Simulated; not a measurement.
# B6V4, PBE: a self-consistent calculation at fixed positions

Program: an electronic-structure code (development build), plane waves with its own PAW datasets. The cell is strained, with displaced atoms. It was generated, and needn't be a real material.

## Input

Lengths are in Å, energies in eV and positions fractional. Keys for the starting density, mixing and convergence are left out.

```yaml
crystal:
  lattice:
    - [3.034661, 0.013703, -0.020049]
    - [1.476067, -9.254986, -0.049028]
    - [0.019551, -0.01263, -3.049642]
  atoms:
    - { symbol: B, position: [0.019486, 0.943526, 0.762974] }
    - { symbol: B, position: [0.983253, 0.037766, 0.249724] }
    - { symbol: V, position: [0.439028, 0.148251, 0.737427] }
    - { symbol: V, position: [0.552901, 0.867149, 0.257945] }
    - { symbol: B, position: [0.131435, 0.76906, 0.763448] }
    - { symbol: B, position: [0.878111, 0.23795, 0.266642] }
    - { symbol: V, position: [0.68882, 0.595561, 0.748905] }
    - { symbol: V, position: [0.261118, 0.403418, 0.228396] }
    - { symbol: B, position: [0.859435, 0.332917, 0.753125] }
    - { symbol: B, position: [0.165545, 0.660287, 0.245628] }
kpoints:
  mp_grid: { grid: [6, 2, 6], shift: [0.5, 0.5, 0.5] }
magnetization:
  spin_polarized: false
scf:
  occupations: { method: fermi_dirac }
  lower_state_search: "off"
hamiltonian:
  pseudopotentials: { kind: paw }
  xc: pbe
basis:
  ecutwfc: 420
```

## Result

- Free energy: -12592.3491 eV per cell, -1259.2349 eV per atom (its zero depends on the PAW datasets)
- Energy extrapolated to zero smearing: -12592.2695 eV per cell
- Valence electrons: 70
- k-points at the start of the run: 36
- Spin: not polarised

Electrons near each atom are the smooth valence density's integral over a sphere (radii in Å: B 1.15, V 1.40). The spheres may overlap, only waves up to 11 Å⁻¹ are summed, and the values aren't ionic charges.

| Atom | Electrons |
|---|---|
| B 1 | 3.59 |
| B 2 | 3.41 |
| V 3 | 12.76 |
| V 4 | 12.91 |
| B 5 | 3.54 |
| B 6 | 3.52 |
| V 7 | 12.74 |
| V 8 | 12.85 |
| B 9 | 3.40 |
| B 10 | 3.23 |

Long-wave Fourier components of the smooth valence density, as the integral over the cell of the density times exp(-iG·r), in electrons:

| h k l | d, Å | Re | Im |
|---|---|---|---|
| 0 1 0 | 9.261 | -1.73 | -0.59 |
| 0 2 0 | 4.631 | 0.74 | 1.00 |
| 0 3 0 | 3.087 | -6.84 | 2.86 |
| 0 0 1 | 3.049 | 0.17 | 0.07 |
| 1 0 0 | 2.999 | -13.0 | -1.23 |
| 1 1 0 | 2.990 | -14.4 | -0.72 |
| 0 1 1 | 2.904 | 0.70 | -0.78 |
| 0 1 -1 | 2.889 | -3.60 | 0.53 |
| 1 -1 0 | 2.733 | 4.54 | 1.53 |
| 1 2 0 | 2.714 | 8.66 | 2.76 |
| 0 2 1 | 2.557 | 25.0 | -0.25 |
| 0 2 -1 | 2.537 | -23.6 | 2.78 |
| 1 -2 0 | 2.358 | -5.53 | -1.53 |
| 1 3 0 | 2.337 | -3.61 | -2.94 |

This state isn't known to be the ground state.
